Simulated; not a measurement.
# Sn4Mo8, r2SCAN: a self-consistent calculation at fixed positions

Program: an electronic-structure code (development build), plane waves with its own PAW datasets. The cell is disordered. It was generated, and needn't be a real material.

## Input

Lengths are in Å, energies in eV and positions fractional. Keys for the starting density, mixing and convergence are left out.

```yaml
crystal:
  lattice:
    - [6.932236, 0.704798, -0.401882]
    - [-0.332533, 6.481776, 0.343475]
    - [0.372765, 0.264265, 6.716592]
  atoms:
    - { symbol: Sn, position: [0.568514, 0.817732, 0.06501] }
    - { symbol: Sn, position: [0.186712, 0.816657, 0.202951] }
    - { symbol: Sn, position: [0.634348, 0.435717, 0.913426] }
    - { symbol: Sn, position: [0.901416, 0.362532, 0.616851] }
    - { symbol: Mo, position: [0.311674, 0.169947, 0.937302] }
    - { symbol: Mo, position: [0.64601, 0.209642, 0.308997] }
    - { symbol: Mo, position: [0.895485, 0.069228, 0.972004] }
    - { symbol: Mo, position: [0.821756, 0.778584, 0.415478] }
    - { symbol: Mo, position: [0.326833, 0.004243, 0.54307] }
    - { symbol: Mo, position: [0.458506, 0.556871, 0.521873] }
    - { symbol: Mo, position: [0.154644, 0.611491, 0.836953] }
    - { symbol: Mo, position: [0.154883, 0.371798, 0.281761] }
kpoints:
  mp_grid: { grid: [3, 3, 3], shift: [0.0, 0.5, 0.0] }
magnetization:
  spin_polarized: false
scf:
  occupations: { method: gaussian, width: 0.028 }
  lower_state_search: "off"
hamiltonian:
  pseudopotentials: { kind: paw }
  xc: r2scan
basis:
  ecutwfc: 500
```

## Result

- Free energy: -63876.0587 eV per cell, -5323.0049 eV per atom (its zero depends on the PAW datasets)
- Energy extrapolated to zero smearing: -63876.0560 eV per cell
- Valence electrons: 168
- k-points at the start of the run: 14
- Spin: not polarised

Electrons near each atom are the smooth valence density's integral over a sphere (radii in Å: Sn 1.40, Mo 1.40). The spheres may overlap, only waves up to 11 Å⁻¹ are summed, and the values aren't ionic charges.

| Atom | Electrons |
|---|---|
| Sn 1 | 12.28 |
| Sn 2 | 12.39 |
| Sn 3 | 12.34 |
| Sn 4 | 12.32 |
| Mo 5 | 12.29 |
| Mo 6 | 12.20 |
| Mo 7 | 12.25 |
| Mo 8 | 12.17 |
| Mo 9 | 12.17 |
| Mo 10 | 12.21 |
| Mo 11 | 12.15 |
| Mo 12 | 12.19 |

Long-wave Fourier components of the smooth valence density, as its integral over the cell times exp(-iG·r), in electrons:

| h k l | d, Å | Re | Im |
|---|---|---|---|
| 1 0 0 | 6.972 | -5.39 | -7.32 |
| 0 0 1 | 6.705 | 4.61 | -9.44 |
| 0 1 0 | 6.466 | -3.96 | -4.43 |
| 0 1 1 | 4.877 | 18.3 | -16.6 |
| 1 1 0 | 4.856 | 5.32 | -4.88 |
| 1 0 -1 | 4.839 | -1.68 | -3.84 |
| 1 0 1 | 4.826 | 0.56 | 0.63 |
| 1 -1 0 | 4.634 | -6.35 | -0.56 |
| 0 1 -1 | 4.460 | 3.20 | 11.4 |
| 1 1 1 | 4.060 | 19.0 | 9.15 |
| 1 -1 -1 | 3.935 | -1.13 | 6.16 |
| 1 1 -1 | 3.817 | -5.04 | 0.67 |
| 1 -1 1 | 3.700 | 9.30 | 2.70 |
| 2 0 0 | 3.486 | -14.3 | -5.66 |

This state isn't known to be the ground state.
